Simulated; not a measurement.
# FeO3Mn, r2SCAN +U: a self-consistent calculation at fixed positions

Program: an electronic-structure code (development build), plane waves with its own PAW datasets. The cell is a known structure type with other elements put in, at an estimated volume. It was generated, and needn't be a real material.

## Input

Lengths are in Å, energies in eV and positions fractional. Keys for the starting density, mixing and convergence are left out.

```yaml
crystal:
  lattice:
    - [3.51311913, 0.0, 0.0]
    - [0.0, 3.51311913, 0.0]
    - [0.0, 0.0, 3.51311913]
  atoms:
    - { symbol: Fe, position: [0.5, 0.5, 0.5], spin: 4.0 }
    - { symbol: O, position: [0.5, 0.5, 0.0] }
    - { symbol: O, position: [0.0, 0.5, 0.5] }
    - { symbol: O, position: [0.5, 0.0, 0.5] }
    - { symbol: Mn, position: [0.0, 0.0, 0.0], spin: 4.5 }
kpoints:
  mp_grid: { grid: [5, 5, 5], shift: [0.5, 0.5, 0.5] }
magnetization:
  spin_polarized: true
scf:
  occupations: { method: methfessel_paxton, width: 0.1328 }
hamiltonian:
  pseudopotentials: { kind: paw }
  xc: r2scan
  hubbard:
    projectors: all-electron-ortho-atomic
    sites:
      - { species: Fe, l: d, u_eff: 6.74 }
      - { species: Mn, l: d, u_eff: 3.3 }
basis:
  ecutwfc: 500
```

## Result

- Free energy: -10089.0754 eV per cell, -2017.8151 eV per atom (its zero depends on the PAW datasets)
- Energy extrapolated to zero smearing: -10089.0748 eV per cell
- Valence electrons: 49
- k-points at the start of the run: 10
- Spin: collinear
- Total spin moment of the cell: about 1.0 μB

Electrons near each atom are the smooth valence density's integral over a sphere (radii in Å: Fe 1.40, O 0.95, Mn 1.40). The spheres may overlap, only waves up to 11 Å⁻¹ are summed, and the values aren't ionic charges. The spin moments are the program's own, from other spheres that don't overlap.

| Atom | Electrons | Spin moment, μB |
|---|---|---|
| Fe 1 | 18.76 | -3.42 |
| O 2 | 5.94 | 0.01 |
| O 3 | 5.94 | 0.01 |
| O 4 | 5.94 | 0.01 |
| Mn 5 | 13.67 | 4.54 |

Long-wave Fourier components of the smooth valence density, as the integral over the cell of the density times exp(-iG·r), in electrons:

| h k l | d, Å | Re | Im |
|---|---|---|---|
| 0 0 1 | 3.513 | -5.79 | 0.00 |
| 0 1 0 | 3.513 | -5.79 | 0.00 |
| 1 0 0 | 3.513 | -5.79 | 0.00 |
| 0 1 1 | 2.484 | 15.0 | 0.00 |
| 0 1 -1 | 2.484 | 15.0 | 0.00 |
| 1 0 1 | 2.484 | 15.0 | 0.00 |
| 1 0 -1 | 2.484 | 15.0 | 0.00 |
| 1 1 0 | 2.484 | 15.0 | 0.00 |
| 1 -1 0 | 2.484 | 15.0 | 0.00 |
| 1 1 1 | 2.028 | 8.77 | 0.00 |
| 1 1 -1 | 2.028 | 8.77 | 0.00 |
| 1 -1 1 | 2.028 | 8.77 | 0.00 |
| 1 -1 -1 | 2.028 | 8.77 | 0.00 |
| 0 0 2 | 1.757 | 21.5 | 0.00 |

This state isn't known to be the ground state.
